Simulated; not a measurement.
# Ga2Pt2Mn2, r2SCAN: a self-consistent calculation at fixed positions

Program: an electronic-structure code (development build), plane waves with its own PAW datasets. The cell is strained, with displaced atoms. It was generated, and needn't be a real material.

## Input

Lengths are in Å, energies in eV and positions fractional. Keys for the starting density, mixing and convergence are left out.

```yaml
crystal:
  lattice:
    - [4.508056, 0.174231, -0.064669]
    - [-2.10314, 3.667728, 0.09393]
    - [-0.083317, 0.091632, 5.463986]
  atoms:
    - { symbol: Ga, position: [0.373174, 0.773704, 0.72734] }
    - { symbol: Ga, position: [0.68777, 0.290587, 0.231153] }
    - { symbol: Pt, position: [0.305017, 0.700891, 0.242687] }
    - { symbol: Pt, position: [0.588837, 0.304116, 0.689543] }
    - { symbol: Mn, position: [0.070962, 0.00174, 0.013857] }
    - { symbol: Mn, position: [0.001413, 0.100779, 0.50945] }
kpoints:
  mp_grid: { grid: [5, 5, 4], shift: [0.5, 0.0, 0.5] }
magnetization:
  spin_polarized: false
scf:
  occupations: { method: fermi_dirac, width: 0.0357 }
  lower_state_search: "off"
hamiltonian:
  pseudopotentials: { kind: paw }
  xc: r2scan
basis:
  ecutwfc: 500
```

## Result

- Free energy: -40457.4909 eV per cell, -6742.9151 eV per atom (its zero depends on the PAW datasets)
- Energy extrapolated to zero smearing: -40457.4739 eV per cell
- Valence electrons: 92
- k-points at the start of the run: 50
- Spin: not polarised

Electrons near each atom are the smooth valence density's integral over a sphere (radii in Å: Ga 1.40, Pt 1.40, Mn 1.40). The spheres may overlap, only waves up to 11 Å⁻¹ are summed, and the values aren't ionic charges.

| Atom | Electrons |
|---|---|
| Ga 1 | 13.06 |
| Ga 2 | 12.50 |
| Pt 3 | 17.26 |
| Pt 4 | 17.49 |
| Mn 5 | 14.49 |
| Mn 6 | 14.49 |

Long-wave Fourier components of the smooth valence density, as the integral over the cell of the density times exp(-iG·r), in electrons:

| h k l | d, Å | Re | Im |
|---|---|---|---|
| 0 0 1 | 5.460 | -5.29 | -1.46 |
| 1 0 0 | 3.997 | -4.27 | -8.67 |
| 0 1 0 | 3.744 | 11.9 | -6.79 |
| 1 -1 0 | 3.726 | -9.22 | -3.03 |
| 1 0 -1 | 3.240 | 4.54 | 3.04 |
| 1 0 1 | 3.211 | 1.23 | -13.8 |
| 1 -1 -1 | 3.142 | -3.75 | -14.1 |
| 0 1 1 | 3.140 | 5.86 | 11.6 |
| 0 1 -1 | 3.039 | -0.04 | 4.98 |
| 1 -1 1 | 3.017 | 6.78 | -1.62 |
| 0 0 2 | 2.730 | -14.4 | -15.0 |
| 1 0 -2 | 2.264 | 29.5 | -5.70 |
| 1 1 0 | 2.260 | 40.1 | -9.21 |
| 1 -1 -2 | 2.249 | 37.8 | -0.38 |

This state isn't known to be the ground state. Spin polarisation was switched off, and a magnetic state may lie much lower.
